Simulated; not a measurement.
# CaS, HSE06: a self-consistent calculation at fixed positions

Program: an electronic-structure code (development build), plane waves with its own PAW datasets. The cell is a known structure type with other elements put in, then strained and with its atoms displaced. It was generated, and needn't be a real material.

## Input

Lengths are in Å, energies in eV and positions fractional. Keys for the starting density, mixing and convergence are left out.

```yaml
crystal:
  lattice:
    - [-0.005627, 2.818809, 2.811759]
    - [2.817193, -0.001637, 2.807769]
    - [2.825004, 2.822629, -0.009448]
  atoms:
    - { symbol: Ca, position: [0.964085, 0.991097, 0.005038] }
    - { symbol: S, position: [0.517606, 0.45407, 0.515149] }
kpoints:
  mp_grid: { grid: [3, 3, 3], shift: [0, 0, 0] }
magnetization:
  spin_polarized: false
scf:
  occupations: { method: fermi_dirac }
hamiltonian:
  pseudopotentials: { kind: paw }
  xc: hse06
basis:
  ecutwfc: 420
```

## Result

The hybrid ran on the mesh above. Its free energy and density were then corrected to a 6×6×6 mesh, by adding the change that a PBE run showed between the two meshes.

- Free energy: -2724.7213 eV per cell, -1362.3607 eV per atom (its zero depends on the PAW datasets)
- Valence electrons: 16
- k-points at the start of the run: 14
- Spin: not polarised

Electrons near each atom are the smooth valence density's integral over a sphere (radii in Å: Ca 1.40, S 1.32). The spheres may overlap, only waves up to 11 Å⁻¹ are summed, and the values aren't ionic charges.

| Atom | Electrons |
|---|---|
| Ca 1 | 8.47 |
| S 2 | 5.46 |

Long-wave Fourier components of the smooth valence density, as its integral over the cell times exp(-iG·r), in electrons:

| h k l | d, Å | Re | Im |
|---|---|---|---|
| 0 0 1 | 3.264 | 2.88 | 0.11 |
| 1 0 0 | 3.258 | 2.74 | 1.70 |
| 0 1 0 | 3.252 | 3.00 | -0.56 |
| 1 1 1 | 3.250 | 2.70 | 1.23 |
| 0 1 1 | 2.824 | 7.71 | 0.60 |
| 1 0 1 | 2.821 | 7.58 | 0.51 |
| 1 1 0 | 2.814 | 7.47 | 1.90 |
| 1 0 -1 | 1.998 | 4.22 | 0.89 |
| 1 1 2 | 1.997 | 4.24 | 0.76 |
| 1 -1 0 | 1.995 | 4.20 | 0.30 |
| 0 1 -1 | 1.994 | 4.24 | 0.60 |
| 2 1 1 | 1.991 | 3.90 | 1.60 |
| 1 2 1 | 1.989 | 4.08 | 1.34 |
| 0 1 2 | 1.705 | 2.52 | -0.03 |

This state isn't known to be the ground state.
